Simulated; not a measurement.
# CeCa2O6H2, r2SCAN: a self-consistent calculation at fixed positions

Program: an electronic-structure code (development build), plane waves with its own PAW datasets. The cell is a known structure type with other elements put in, at an estimated volume. It was generated, and needn't be a real material.

## Input

Lengths are in Å, energies in eV and positions fractional. Keys for the starting density, mixing and convergence are left out.

```yaml
crystal:
  lattice:
    - [2.968863, 5.142218, 0.0]
    - [-2.968863, 5.142218, 0.0]
    - [0.0, 0.0, 5.858361]
  atoms:
    - { symbol: Ce, position: [0.0, 0.0, 0.5] }
    - { symbol: Ca, position: [0.6667, 0.6666, 0.19839] }
    - { symbol: Ca, position: [0.3333, 0.3334, 0.80161] }
    - { symbol: O, position: [0.81417, 0.81413, 0.2762] }
    - { symbol: O, position: [0.3717, 0.81417, 0.2762] }
    - { symbol: O, position: [0.81413, 0.3717, 0.2762] }
    - { symbol: O, position: [0.6283, 0.18587, 0.7238] }
    - { symbol: O, position: [0.18587, 0.18583, 0.7238] }
    - { symbol: O, position: [0.18583, 0.6283, 0.7238] }
    - { symbol: H, position: [0.6667, 0.6666, 0.941] }
    - { symbol: H, position: [0.3333, 0.3334, 0.059] }
kpoints:
  mp_grid: { grid: [4, 4, 3], shift: [0.0, 0.0, 0.0] }
magnetization:
  spin_polarized: false
scf:
  occupations: { method: fermi_dirac }
  lower_state_search: standard
hamiltonian:
  pseudopotentials: { kind: paw }
  xc: r2scan
basis:
  ecutwfc: 500
```

## Result

- Free energy: -13647.1130 eV per cell, -1240.6466 eV per atom (its zero depends on the PAW datasets)
- Energy extrapolated to zero smearing: -13646.9120 eV per cell
- Valence electrons: 70
- k-points at the start of the run: 17
- Spin: not polarised

Electrons near each atom are the smooth valence density's integral over a sphere (radii in Å: Ce 1.40, Ca 1.40, O 0.95, H 0.66). The spheres may overlap, only waves up to 11 Å⁻¹ are summed, and the values aren't ionic charges.

| Atom | Electrons |
|---|---|
| Ce 1 | 9.28 |
| Ca 2 | 12.96 |
| Ca 3 | 12.96 |
| O 4 | 5.78 |
| O 5 | 5.78 |
| O 6 | 5.78 |
| O 7 | 5.78 |
| O 8 | 5.78 |
| O 9 | 5.78 |
| H 10 | 0.59 |
| H 11 | 0.59 |

Long-wave Fourier components of the smooth valence density, as its integral over the cell times exp(-iG·r), in electrons:

| h k l | d, Å | Re | Im |
|---|---|---|---|
| 0 0 1 | 5.858 | -7.38 | 0.00 |
| 0 1 0 | 5.142 | 0.37 | 0.00 |
| 1 0 0 | 5.142 | 0.38 | 0.00 |
| 1 1 0 | 5.142 | 0.38 | 0.00 |
| 0 1 1 | 3.865 | 12.8 | 0.00 |
| 0 1 -1 | 3.865 | -31.3 | 0.00 |
| 1 0 1 | 3.865 | 12.8 | 0.00 |
| 1 0 -1 | 3.865 | -31.3 | 0.00 |
| 1 1 1 | 3.865 | -31.3 | 0.00 |
| 1 1 -1 | 3.865 | 12.8 | 0.00 |
| 1 2 0 | 2.969 | 9.23 | 0.00 |
| 1 -1 0 | 2.969 | 9.23 | 0.00 |
| 2 1 0 | 2.969 | 9.23 | 0.00 |
| 0 0 2 | 2.929 | -28.9 | 0.00 |

This state isn't known to be the ground state.
